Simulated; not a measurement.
# Rh2MgGa, PBE: a self-consistent calculation at fixed positions

Program: an electronic-structure code (development build), plane waves with its own PAW datasets. The cell is a known structure type with other elements put in, then strained and with its atoms displaced. It was generated, and needn't be a real material.

## Input

Lengths are in Å, energies in eV and positions fractional. Keys for the starting density, mixing and convergence are left out.

```yaml
crystal:
  lattice:
    - [0.022379, 3.075889, 3.234556]
    - [3.011516, 0.055211, 3.201725]
    - [3.085471, 3.117012, -0.018744]
  atoms:
    - { symbol: Rh, position: [0.295203, 0.212419, 0.19463] }
    - { symbol: Rh, position: [0.791493, 0.727175, 0.759924] }
    - { symbol: Mg, position: [0.519482, 0.44294, 0.46509] }
    - { symbol: Ga, position: [0.015756, 0.957792, 0.046575] }
kpoints:
  mp_grid: { grid: [5, 5, 5], shift: [0.5, 0.5, 0.5] }
magnetization:
  spin_polarized: false
scf:
  occupations: { method: fermi_dirac }
  lower_state_search: "off"
hamiltonian:
  pseudopotentials: { kind: paw }
  xc: pbe
basis:
  ecutwfc: 420
```

## Result

- Free energy: -18514.6496 eV per cell, -4628.6624 eV per atom (its zero depends on the PAW datasets)
- Energy extrapolated to zero smearing: -18514.6210 eV per cell
- Valence electrons: 57
- k-points at the start of the run: 63
- Spin: not polarised

Electrons near each atom are the smooth valence density's integral over a sphere (radii in Å: Rh 1.40, Mg 1.40, Ga 1.40). The spheres may overlap, only waves up to 11 Å⁻¹ are summed, and the values aren't ionic charges.

| Atom | Electrons |
|---|---|
| Rh 1 | 16.35 |
| Rh 2 | 16.29 |
| Mg 3 | 9.42 |
| Ga 4 | 12.26 |

Long-wave Fourier components of the smooth valence density, as its integral over the cell times exp(-iG·r), in electrons:

| h k l | d, Å | Re | Im |
|---|---|---|---|
| 0 0 1 | 3.642 | 7.00 | -3.83 |
| 1 1 1 | 3.613 | -2.92 | -5.00 |
| 1 0 0 | 3.574 | 1.95 | 0.03 |
| 0 1 0 | 3.525 | 3.45 | 0.10 |
| 1 1 0 | 3.227 | -6.21 | 5.20 |
| 1 0 1 | 3.068 | -5.63 | -0.04 |
| 0 1 1 | 3.036 | -4.71 | -3.20 |
| 1 0 -1 | 2.230 | 27.0 | -6.72 |
| 2 1 1 | 2.229 | 27.9 | -2.86 |
| 0 1 -1 | 2.218 | 27.6 | 5.52 |
| 1 2 1 | 2.193 | 25.6 | 9.04 |
| 1 1 2 | 2.193 | 24.9 | 3.53 |
| 1 -1 0 | 2.124 | 25.1 | -11.8 |
| 1 1 -1 | 1.938 | -1.66 | 3.38 |

This state isn't known to be the ground state.
